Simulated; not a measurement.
# Ge2Os4O8, PBEsol: a self-consistent calculation at fixed positions

Program: an electronic-structure code (development build), plane waves with its own PAW datasets. The cell is a known structure type with other elements put in, at an estimated volume. It was generated, and needn't be a real material.

## Input

Lengths are in Å, energies in eV and positions fractional. Keys for the starting density, mixing and convergence are left out.

```yaml
crystal:
  lattice:
    - [0.0, 4.348858, 4.348858]
    - [4.348858, 0.0, 4.348858]
    - [4.348858, 4.348858, 0.0]
  atoms:
    - { symbol: Ge, position: [0.125, 0.125, 0.125] }
    - { symbol: Ge, position: [0.875, 0.875, 0.875] }
    - { symbol: Os, position: [0.5, 0.5, 0.5] }
    - { symbol: Os, position: [0.0, 0.5, 0.5] }
    - { symbol: Os, position: [0.5, 0.5, 0.0] }
    - { symbol: Os, position: [0.5, 0.0, 0.5] }
    - { symbol: O, position: [0.2466, 0.2466, 0.2466] }
    - { symbol: O, position: [0.2398, 0.7534, 0.7534] }
    - { symbol: O, position: [0.2466, 0.2466, 0.7602] }
    - { symbol: O, position: [0.7534, 0.2398, 0.7534] }
    - { symbol: O, position: [0.7602, 0.2466, 0.2466] }
    - { symbol: O, position: [0.7534, 0.7534, 0.7534] }
    - { symbol: O, position: [0.2466, 0.7602, 0.2466] }
    - { symbol: O, position: [0.7534, 0.7534, 0.2398] }
kpoints:
  mp_grid: { grid: [4, 4, 4], shift: [0.0, 0.0, 0.0] }
magnetization:
  spin_polarized: false
scf:
  occupations: { method: fermi_dirac, width: 0.0213 }
  lower_state_search: "off"
hamiltonian:
  pseudopotentials: { kind: paw }
  xc: pbesol
basis:
  ecutwfc: 420
```

## Result

- Free energy: -57980.0364 eV per cell, -4141.4312 eV per atom (its zero depends on the PAW datasets)
- Energy extrapolated to zero smearing: -57980.0274 eV per cell
- Valence electrons: 140
- k-points at the start of the run: 8
- Spin: not polarised

Electrons near each atom are the smooth valence density's integral over a sphere (radii in Å: Ge 1.40, Os 1.40, O 0.95). The spheres may overlap, only waves up to 11 Å⁻¹ are summed, and the values aren't ionic charges.

| Atom | Electrons |
|---|---|
| Ge 1 | 14.26 |
| Ge 2 | 14.26 |
| Os 3 | 14.70 |
| Os 4 | 14.70 |
| Os 5 | 14.70 |
| Os 6 | 14.70 |
| O 7 | 5.67 |
| O 8 | 5.67 |
| O 9 | 5.67 |
| O 10 | 5.67 |
| O 11 | 5.67 |
| O 12 | 5.67 |
| O 13 | 5.67 |
| O 14 | 5.67 |

Long-wave Fourier components of the smooth valence density, as its integral over the cell times exp(-iG·r), in electrons:

| h k l | d, Å | Re | Im |
|---|---|---|---|
| 0 0 1 | 5.022 | -7.54 | 0.00 |
| 0 1 0 | 5.022 | -7.54 | 0.00 |
| 1 0 0 | 5.022 | -7.54 | 0.00 |
| 1 1 1 | 5.022 | 7.54 | 0.00 |
| 0 1 -1 | 3.075 | 19.4 | 0.00 |
| 1 0 -1 | 3.075 | 19.4 | 0.00 |
| 1 1 2 | 3.075 | -19.4 | 0.00 |
| 1 2 1 | 3.075 | -19.4 | 0.00 |
| 1 -1 0 | 3.075 | 19.4 | 0.00 |
| 2 1 1 | 3.075 | -19.4 | 0.00 |
| 0 1 2 | 2.623 | -28.4 | 0.00 |
| 0 2 1 | 2.623 | -28.4 | 0.00 |
| 1 0 2 | 2.623 | -28.4 | 0.00 |
| 1 1 -1 | 2.623 | 28.4 | 0.00 |

This state isn't known to be the ground state.
